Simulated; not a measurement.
# Fe3O8ClPb4, PBE: a self-consistent calculation at fixed positions

Program: an electronic-structure code (development build), plane waves with its own PAW datasets. The cell is a slab in vacuum. It was generated, and needn't be a real material.

## Input

Lengths are in Å, energies in eV and positions fractional. Keys for the starting density, mixing and convergence are left out.

```yaml
crystal:
  lattice:
    - [3.935731, 0.0, 0.0]
    - [0.002616, -3.924809, 0.0]
    - [0.0, 0.0, 30.52213853]
  atoms:
    - { symbol: Fe, position: [0.998168, 0.004652, 0.71739507] }
    - { symbol: O, position: [0.488714, 0.006371, 0.72151362] }
    - { symbol: O, position: [0.985991, 0.488783, 0.71835017] }
    - { symbol: Cl, position: [0.00941, 0.988336, 0.46933045] }
    - { symbol: Pb, position: [0.492059, 0.492417, 0.52880665] }
    - { symbol: Pb, position: [0.496887, 0.489551, 0.41132439] }
    - { symbol: Pb, position: [0.493316, 0.493767, 0.66146167] }
    - { symbol: Pb, position: [0.501468, 0.486999, 0.27848639] }
    - { symbol: Fe, position: [0.976891, 0.004597, 0.59126064] }
    - { symbol: Fe, position: [0.011389, 0.010948, 0.34549184] }
    - { symbol: O, position: [0.000881, 0.003007, 0.65268721] }
    - { symbol: O, position: [0.985887, 0.996069, 0.28384657] }
    - { symbol: O, position: [0.525397, 0.999874, 0.57730808] }
    - { symbol: O, position: [0.002261, 0.486268, 0.57569601] }
    - { symbol: O, position: [0.483484, 0.030047, 0.36342905] }
    - { symbol: O, position: [0.99115, 0.504505, 0.36303719] }
kpoints:
  mp_grid: { grid: [5, 5, 1], shift: [0.0, 0.0, 0.0] }
magnetization:
  spin_polarized: false
scf:
  occupations: { method: fermi_dirac }
  lower_state_search: "off"
hamiltonian:
  pseudopotentials: { kind: paw }
  xc: pbe
efield:
  axis: 3
  dipole_correction: true
  amplitude: 0.046
basis:
  ecutwfc: 420
```

## Result

- Free energy: -66679.2825 eV per cell, -4167.4552 eV per atom (its zero depends on the PAW datasets)
- Energy extrapolated to zero smearing: -66678.9687 eV per cell
- Valence electrons: 159
- k-points at the start of the run: 13
- Spin: not polarised

Electrons near each atom are the smooth valence density's integral over a sphere (radii in Å: Fe 1.40, O 0.95, Cl 1.28, Pb 1.40). The spheres may overlap, only waves up to 11 Å⁻¹ are summed, and the values aren't ionic charges.

| Atom | Electrons |
|---|---|
| Fe 1 | 16.05 |
| O 2 | 5.53 |
| O 3 | 5.55 |
| Cl 4 | 6.18 |
| Pb 5 | 11.86 |
| Pb 6 | 11.87 |
| Pb 7 | 11.76 |
| Pb 8 | 11.71 |
| Fe 9 | 16.24 |
| Fe 10 | 16.04 |
| O 11 | 5.59 |
| O 12 | 5.51 |
| O 13 | 5.62 |
| O 14 | 5.60 |
| O 15 | 5.59 |
| O 16 | 5.58 |

Long-wave Fourier components of the smooth valence density, as its integral over the cell times exp(-iG·r), in electrons:

| h k l | d, Å | Re | Im |
|---|---|---|---|
| 0 0 1 | 30.522 | -93.0 | 10.3 |
| 0 0 2 | 15.261 | -20.8 | -8.84 |
| 0 0 3 | 10.174 | 54.3 | 3.47 |
| 0 0 4 | 7.630 | -9.92 | -9.74 |
| 0 0 5 | 6.104 | -15.0 | 23.9 |
| 0 0 6 | 5.087 | -10.7 | -24.5 |
| 0 0 7 | 4.360 | 26.6 | 3.66 |
| 1 0 0 | 3.936 | 15.9 | 0.85 |
| 0 1 0 | 3.925 | 15.9 | -5.21 |
| 1 0 1 | 3.903 | -7.29 | 10.7 |
| 1 0 -1 | 3.903 | -3.87 | -11.9 |
| 0 1 1 | 3.893 | -5.78 | 14.4 |
| 0 1 -1 | 3.893 | -4.95 | -8.69 |
| 0 0 8 | 3.815 | -1.87 | 18.9 |

This state isn't known to be the ground state.
